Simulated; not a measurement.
# H8Ru2Mg4, r2SCAN: a self-consistent calculation at fixed positions

Program: an electronic-structure code (development build), plane waves with its own PAW datasets. The cell is strained, with displaced atoms. It was generated, and needn't be a real material.

## Input

Lengths are in Å, energies in eV and positions fractional. Keys for the starting density, mixing and convergence are left out.

```yaml
crystal:
  lattice:
    - [3.60633, 4.269104, -0.028118]
    - [3.607057, -4.269709, -0.042992]
    - [0.048964, -0.00853, -4.94131]
  atoms:
    - { symbol: H, position: [0.276429, 0.738744, 0.530959] }
    - { symbol: H, position: [0.701233, 0.272023, 0.011879] }
    - { symbol: H, position: [0.720459, 0.313475, 0.530968] }
    - { symbol: H, position: [0.266458, 0.763069, 0.000576] }
    - { symbol: Ru, position: [0.139993, 0.867562, 0.73173] }
    - { symbol: Ru, position: [0.886329, 0.151632, 0.219562] }
    - { symbol: H, position: [0.855408, 0.657101, 0.740144] }
    - { symbol: H, position: [0.127341, 0.349688, 0.245217] }
    - { symbol: H, position: [0.643923, 0.895493, 0.281075] }
    - { symbol: H, position: [0.359882, 0.104023, 0.760566] }
    - { symbol: Mg, position: [0.633158, 0.948823, 0.742509] }
    - { symbol: Mg, position: [0.363865, 0.081562, 0.271528] }
    - { symbol: Mg, position: [0.951444, 0.650324, 0.257104] }
    - { symbol: Mg, position: [0.093584, 0.35481, 0.755466] }
kpoints:
  mp_grid: { grid: [3, 3, 4], shift: [0.0, 0.5, 0.0] }
magnetization:
  spin_polarized: false
scf:
  occupations: { method: methfessel_paxton, width: 0.0262 }
  lower_state_search: "off"
hamiltonian:
  pseudopotentials: { kind: paw }
  xc: r2scan
basis:
  ecutwfc: 500
```

## Result

- Free energy: -19618.4542 eV per cell, -1401.3182 eV per atom (its zero depends on the PAW datasets)
- Energy extrapolated to zero smearing: -19618.4542 eV per cell
- Valence electrons: 80
- k-points at the start of the run: 19
- Spin: not polarised

Electrons near each atom are the smooth valence density's integral over a sphere (radii in Å: H 0.66, Ru 1.40, Mg 1.40). The spheres may overlap, only waves up to 11 Å⁻¹ are summed, and the values aren't ionic charges.

| Atom | Electrons |
|---|---|
| H 1 | 0.79 |
| H 2 | 0.69 |
| H 3 | 0.60 |
| H 4 | 0.71 |
| Ru 5 | 15.67 |
| Ru 6 | 15.40 |
| H 7 | 0.65 |
| H 8 | 0.75 |
| H 9 | 0.67 |
| H 10 | 0.74 |
| Mg 11 | 8.98 |
| Mg 12 | 8.99 |
| Mg 13 | 8.94 |
| Mg 14 | 8.93 |

Long-wave Fourier components of the smooth valence density, as the integral over the cell of the density times exp(-iG·r), in electrons:

| h k l | d, Å | Re | Im |
|---|---|---|---|
| 0 1 0 | 5.510 | 22.7 | -2.29 |
| 1 0 0 | 5.510 | 22.7 | -3.86 |
| 0 0 1 | 4.941 | -0.71 | 0.54 |
| 1 -1 0 | 4.269 | -13.8 | -0.63 |
| 0 1 1 | 3.711 | -12.5 | -1.55 |
| 1 0 1 | 3.702 | 12.9 | 0.04 |
| 1 0 -1 | 3.655 | -9.50 | 4.91 |
| 0 1 -1 | 3.647 | 11.0 | -4.66 |
| 1 1 0 | 3.606 | -4.96 | -0.28 |
| 1 -1 -1 | 3.236 | 5.17 | 4.58 |
| 1 -1 1 | 3.225 | -4.63 | 3.91 |
| 1 1 1 | 2.941 | 1.08 | -0.36 |
| 1 1 -1 | 2.886 | 2.85 | -0.32 |
| 0 2 0 | 2.755 | -1.08 | -0.52 |

This state isn't known to be the ground state.
